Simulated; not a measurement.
# Cl12Ho2Ni2, PBE: a self-consistent calculation at fixed positions

Program: an electronic-structure code (development build), plane waves with its own PAW datasets. The cell is a known structure type with other elements put in, then strained and with its atoms displaced. It was generated, and needn't be a real material.

## Input

Lengths are in Å, energies in eV and positions fractional. Keys for the starting density, mixing and convergence are left out.

```yaml
crystal:
  lattice:
    - [3.139844, 5.438075, 0.070206]
    - [-3.256753, 5.505573, 0.045195]
    - [0.046955, 0.125087, 11.761701]
  atoms:
    - { symbol: Cl, position: [0.325278, 0.006014, 0.632861] }
    - { symbol: Cl, position: [0.688143, 0.370318, 0.626475] }
    - { symbol: Cl, position: [0.976528, 0.680143, 0.632882] }
    - { symbol: Cl, position: [0.673009, 0.982042, 0.876859] }
    - { symbol: Cl, position: [0.99599, 0.316448, 0.873124] }
    - { symbol: Cl, position: [0.329075, 0.685213, 0.869265] }
    - { symbol: Cl, position: [0.67086, 0.025932, 0.367733] }
    - { symbol: Cl, position: [0.315094, 0.663644, 0.359418] }
    - { symbol: Cl, position: [0.02212, 0.307566, 0.376777] }
    - { symbol: Cl, position: [0.294047, 0.01588, 0.128201] }
    - { symbol: Cl, position: [0.016063, 0.680963, 0.133719] }
    - { symbol: Cl, position: [0.669188, 0.290885, 0.131103] }
    - { symbol: Ho, position: [0.66531, 0.664302, 0.750448] }
    - { symbol: Ho, position: [0.333045, 0.340089, 0.254098] }
    - { symbol: Ni, position: [0.026475, 0.986493, 0.745791] }
    - { symbol: Ni, position: [0.008588, 0.982355, 0.263047] }
kpoints:
  mp_grid: { grid: [4, 3, 2], shift: [0.5, 0.0, 0.0] }
magnetization:
  spin_polarized: false
scf:
  occupations: { method: fermi_dirac }
  lower_state_search: "off"
hamiltonian:
  pseudopotentials: { kind: paw }
  xc: pbe
basis:
  ecutwfc: 420
```

## Result

- Free energy: -47284.0165 eV per cell, -2955.2510 eV per atom (its zero depends on the PAW datasets)
- Energy extrapolated to zero smearing: -47283.1529 eV per cell
- Valence electrons: 162
- k-points at the start of the run: 12
- Spin: not polarised

Electrons near each atom are the smooth valence density's integral over a sphere (radii in Å: Cl 1.28, Ho 1.40, Ni 1.38). The spheres may overlap, only waves up to 11 Å⁻¹ are summed, and the values aren't ionic charges.

| Atom | Electrons |
|---|---|
| Cl 1 | 6.19 |
| Cl 2 | 6.23 |
| Cl 3 | 6.21 |
| Cl 4 | 6.14 |
| Cl 5 | 6.14 |
| Cl 6 | 6.20 |
| Cl 7 | 6.22 |
| Cl 8 | 6.27 |
| Cl 9 | 6.19 |
| Cl 10 | 6.14 |
| Cl 11 | 6.17 |
| Cl 12 | 6.20 |
| Ho 13 | 19.21 |
| Ho 14 | 19.20 |
| Ni 15 | 17.08 |
| Ni 16 | 17.28 |

Long-wave Fourier components of the smooth valence density, as its integral over the cell times exp(-iG·r), in electrons:

| h k l | d, Å | Re | Im |
|---|---|---|---|
| 0 0 1 | 11.759 | -1.87 | -0.38 |
| 0 0 2 | 5.880 | -73.4 | 2.77 |
| 0 1 0 | 5.573 | 16.5 | 2.59 |
| 1 0 0 | 5.471 | 17.4 | -4.48 |
| 1 1 0 | 5.470 | 17.7 | -0.98 |
| 0 1 1 | 5.043 | -30.7 | -0.05 |
| 0 1 -1 | 5.029 | 32.2 | 1.71 |
| 1 1 1 | 5.001 | 36.6 | -1.87 |
| 1 0 1 | 4.994 | -31.9 | -0.84 |
| 1 0 -1 | 4.927 | 28.2 | 0.38 |
| 1 1 -1 | 4.920 | -37.6 | 3.35 |
| 0 1 2 | 4.052 | -11.6 | -2.91 |
| 1 1 2 | 4.048 | -17.1 | 0.89 |
| 1 0 2 | 4.041 | -12.0 | 4.73 |

This state isn't known to be the ground state.
